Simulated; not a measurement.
# Al2I2F2, a composed functional: a self-consistent calculation at fixed positions

Program: an electronic-structure code (development build), plane waves with its own PAW datasets. The cell is a known structure type with other elements put in, then strained and with its atoms displaced. It was generated, and needn't be a real material.

## Input

Lengths are in Å, energies in eV and positions fractional. Keys for the starting density, mixing and convergence are left out.

```yaml
crystal:
  lattice:
    - [4.27152, -0.005038, 0.010876]
    - [-0.005038, 4.239338, 0.003698]
    - [0.018607, 0.006327, 7.143188]
  atoms:
    - { symbol: Al, position: [0.236382, 0.257885, 0.13938] }
    - { symbol: Al, position: [0.701361, 0.787213, 0.8254] }
    - { symbol: I, position: [0.262845, 0.282948, 0.619945] }
    - { symbol: I, position: [0.775513, 0.679747, 0.332453] }
    - { symbol: F, position: [0.722084, 0.276275, 0.992769] }
    - { symbol: F, position: [0.339958, 0.728009, 0.970526] }
kpoints:
  mp_grid: { grid: [4, 4, 3], shift: [0.0, 0.0, 0.5] }
magnetization:
  spin_polarized: false
scf:
  occupations: { method: fermi_dirac }
  lower_state_search: "off"
hamiltonian:
  pseudopotentials: { kind: paw }
  xc: { exchange: slater, correlation: none }
basis:
  ecutwfc: 420
```

## Result

- Free energy: -16958.7969 eV per cell, -2826.4661 eV per atom (its zero depends on the PAW datasets)
- Energy extrapolated to zero smearing: -16958.7389 eV per cell
- Valence electrons: 54
- k-points at the start of the run: 26
- Spin: not polarised

Electrons near each atom are the smooth valence density's integral over a sphere (radii in Å: Al 1.40, I 1.40, F 0.96). The spheres may overlap, only waves up to 11 Å⁻¹ are summed, and the values aren't ionic charges.

| Atom | Electrons |
|---|---|
| Al 1 | 1.55 |
| Al 2 | 1.87 |
| I 3 | 14.99 |
| I 4 | 15.01 |
| F 5 | 6.61 |
| F 6 | 6.66 |

Long-wave Fourier components of the smooth valence density, as its integral over the cell times exp(-iG·r), in electrons:

| h k l | d, Å | Re | Im |
|---|---|---|---|
| 0 0 1 | 7.143 | -3.15 | -1.03 |
| 1 0 0 | 4.271 | -3.60 | 0.71 |
| 0 1 0 | 4.239 | -9.70 | -0.97 |
| 1 0 1 | 3.674 | 13.0 | 0.37 |
| 1 0 -1 | 3.658 | -21.8 | 6.69 |
| 0 1 1 | 3.648 | 17.4 | 5.56 |
| 0 1 -1 | 3.643 | -12.4 | 0.19 |
| 0 0 2 | 3.572 | 5.34 | 0.88 |
| 1 -1 0 | 3.013 | 9.77 | -2.50 |
| 1 1 0 | 3.005 | -9.71 | -2.18 |
| 1 -1 1 | 2.778 | -25.2 | 2.12 |
| 1 1 1 | 2.775 | 16.9 | 0.02 |
| 1 -1 -1 | 2.773 | -13.1 | 4.75 |
| 1 1 -1 | 2.765 | 24.3 | -5.53 |

This state isn't known to be the ground state.
